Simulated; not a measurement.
# H4I5O2K2Gd, a composed functional: a self-consistent calculation at fixed positions

Program: an electronic-structure code (development build), plane waves with its own PAW datasets. The cell is a crystal's, with a point defect. It was generated, and needn't be a real material.

## Input

Lengths are in Å, energies in eV and positions fractional. Keys for the starting density, mixing and convergence are left out.

```yaml
crystal:
  lattice:
    - [4.592194, 0.006057, 0.010021]
    - [0.013147, 10.005151, 0.027108]
    - [0.332531, 0.023742, 8.545175]
  atoms:
    - { symbol: H, position: [0.388001, 0.793038, 0.366936] }
    - { symbol: H, position: [0.872649, 0.203642, 0.87507] }
    - { symbol: H, position: [0.369409, 0.649984, 0.337519] }
    - { symbol: H, position: [0.885323, 0.345733, 0.833077] }
    - { symbol: I, position: [0.379523, 0.028226, 0.008465] }
    - { symbol: I, position: [0.900646, 0.965692, 0.497911] }
    - { symbol: O, position: [0.406173, 0.740882, 0.298411] }
    - { symbol: O, position: [0.881597, 0.266025, 0.786407] }
    - { symbol: I, position: [0.919258, 0.455048, 0.409059] }
    - { symbol: I, position: [0.433115, 0.547098, 0.899019] }
    - { symbol: K, position: [0.894344, 0.757296, 0.126213] }
    - { symbol: K, position: [0.415445, 0.240335, 0.614669] }
    - { symbol: I, position: [0.151129, 0.249488, 0.207447] }
    - { symbol: Gd, position: [0.647262, 0.767326, 0.699721] }
kpoints:
  mp_grid: { grid: [4, 2, 2], shift: [0.0, 0.5, 0.0] }
magnetization:
  spin_polarized: false
scf:
  occupations: { method: fermi_dirac }
  lower_state_search: "off"
hamiltonian:
  pseudopotentials: { kind: paw }
  xc: { exchange: pbe, correlation: vwn5 }
basis:
  ecutwfc: 420
```

## Result

- Free energy: -51612.9652 eV per cell, -3686.6404 eV per atom (its zero depends on the PAW datasets)
- Energy extrapolated to zero smearing: -51612.8255 eV per cell
- Valence electrons: 137
- k-points at the start of the run: 8
- Spin: not polarised

Electrons near each atom are the smooth valence density's integral over a sphere (radii in Å: H 0.66, I 1.40, O 0.95, K 1.40, Gd 1.40). The spheres may overlap, only waves up to 11 Å⁻¹ are summed, and the values aren't ionic charges.

| Atom | Electrons |
|---|---|
| H 1 | 1.67 |
| H 2 | 1.02 |
| H 3 | 1.01 |
| H 4 | 1.27 |
| I 5 | 15.13 |
| I 6 | 15.21 |
| O 7 | 6.18 |
| O 8 | 6.07 |
| I 9 | 15.14 |
| I 10 | 15.19 |
| K 11 | 7.83 |
| K 12 | 7.83 |
| I 13 | 15.12 |
| Gd 14 | 15.88 |

Long-wave Fourier components of the smooth valence density, as its integral over the cell times exp(-iG·r), in electrons:

| h k l | d, Å | Re | Im |
|---|---|---|---|
| 0 1 0 | 10.005 | 2.01 | 1.33 |
| 0 0 1 | 8.544 | -2.28 | -0.24 |
| 0 1 1 | 6.515 | -10.3 | -1.58 |
| 0 1 -1 | 6.480 | 10.4 | -0.90 |
| 0 2 0 | 5.003 | -5.20 | 3.90 |
| 1 0 0 | 4.588 | -0.99 | 1.27 |
| 0 2 1 | 4.327 | 4.97 | -20.8 |
| 0 2 -1 | 4.307 | -2.77 | -21.1 |
| 0 0 2 | 4.272 | 4.01 | 3.62 |
| 1 1 0 | 4.175 | -19.3 | -18.6 |
| 1 -1 0 | 4.167 | 20.1 | 16.0 |
| 1 0 1 | 4.113 | -39.5 | -48.4 |
| 1 0 -1 | 3.975 | -6.29 | 1.11 |
| 0 1 2 | 3.937 | 15.6 | -25.2 |

This state isn't known to be the ground state.
